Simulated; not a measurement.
# Mo6S8Sn, r2SCAN: a self-consistent calculation at fixed positions

Program: an electronic-structure code (development build), plane waves with its own PAW datasets. The cell is strained, with displaced atoms. It was generated, and needn't be a real material.

## Input

Lengths are in Å, energies in eV and positions fractional. Keys for the starting density, mixing and convergence are left out.

```yaml
crystal:
  lattice:
    - [6.677517, -0.09003, -0.136056]
    - [-0.043413, 6.41252, 0.013651]
    - [-0.090059, 0.058437, 6.587793]
  atoms:
    - { symbol: Mo, position: [0.163902, 0.553945, 0.417307] }
    - { symbol: Mo, position: [0.397831, 0.246803, 0.559434] }
    - { symbol: Mo, position: [0.536184, 0.408649, 0.227567] }
    - { symbol: Mo, position: [0.754026, 0.44715, 0.583952] }
    - { symbol: Mo, position: [0.58802, 0.748978, 0.432981] }
    - { symbol: Mo, position: [0.437152, 0.590257, 0.772426] }
    - { symbol: S, position: [0.787463, 0.179577, 0.369439] }
    - { symbol: S, position: [0.338562, 0.742801, 0.122419] }
    - { symbol: S, position: [0.138689, 0.393875, 0.76] }
    - { symbol: S, position: [0.24908, 0.880744, 0.565625] }
    - { symbol: S, position: [0.618205, 0.267251, 0.858623] }
    - { symbol: S, position: [0.874911, 0.618057, 0.250843] }
    - { symbol: Sn, position: [0.047842, 0.988517, 0.017165] }
    - { symbol: S, position: [0.254348, 0.234256, 0.242814] }
    - { symbol: S, position: [0.766033, 0.753247, 0.741732] }
kpoints:
  mp_grid: { grid: [3, 3, 3], shift: [0.5, 0.0, 0.0] }
magnetization:
  spin_polarized: false
scf:
  occupations: { method: cold, width: 0.0325 }
  lower_state_search: "off"
hamiltonian:
  pseudopotentials: { kind: paw }
  xc: r2scan
basis:
  ecutwfc: 500
```

## Result

- Free energy: -43098.0339 eV per cell, -2873.2023 eV per atom (its zero depends on the PAW datasets)
- Energy extrapolated to zero smearing: -43098.0341 eV per cell
- Valence electrons: 146
- k-points at the start of the run: 14
- Spin: not polarised

Electrons near each atom are the smooth valence density's integral over a sphere (radii in Å: Mo 1.40, S 1.32, Sn 1.40). The spheres may overlap, only waves up to 11 Å⁻¹ are summed, and the values aren't ionic charges.

| Atom | Electrons |
|---|---|
| Mo 1 | 12.95 |
| Mo 2 | 13.08 |
| Mo 3 | 13.05 |
| Mo 4 | 13.37 |
| Mo 5 | 12.96 |
| Mo 6 | 12.95 |
| S 7 | 5.50 |
| S 8 | 5.48 |
| S 9 | 5.55 |
| S 10 | 5.49 |
| S 11 | 5.58 |
| S 12 | 5.65 |
| Sn 13 | 12.04 |
| S 14 | 5.88 |
| S 15 | 5.71 |

Long-wave Fourier components of the smooth valence density, as the integral over the cell of the density times exp(-iG·r), in electrons:

| h k l | d, Å | Re | Im |
|---|---|---|---|
| 1 0 0 | 6.674 | -23.2 | -5.92 |
| 0 0 1 | 6.585 | -29.1 | -2.92 |
| 0 1 0 | 6.411 | -33.0 | 0.09 |
| 1 0 -1 | 4.769 | 16.2 | -0.25 |
| 1 -1 0 | 4.670 | 19.6 | -8.00 |
| 0 1 1 | 4.617 | 20.5 | -1.36 |
| 1 0 1 | 4.610 | 13.0 | -8.02 |
| 1 1 0 | 4.578 | 17.1 | -1.57 |
| 0 1 -1 | 4.570 | 21.1 | 2.64 |
| 1 -1 -1 | 3.867 | 12.7 | -1.67 |
| 1 1 -1 | 3.787 | 15.0 | 0.29 |
| 1 -1 1 | 3.754 | 7.96 | 1.18 |
| 1 1 1 | 3.731 | 24.0 | 0.51 |
| 2 0 0 | 3.337 | 1.06 | -7.31 |

This state isn't known to be the ground state.
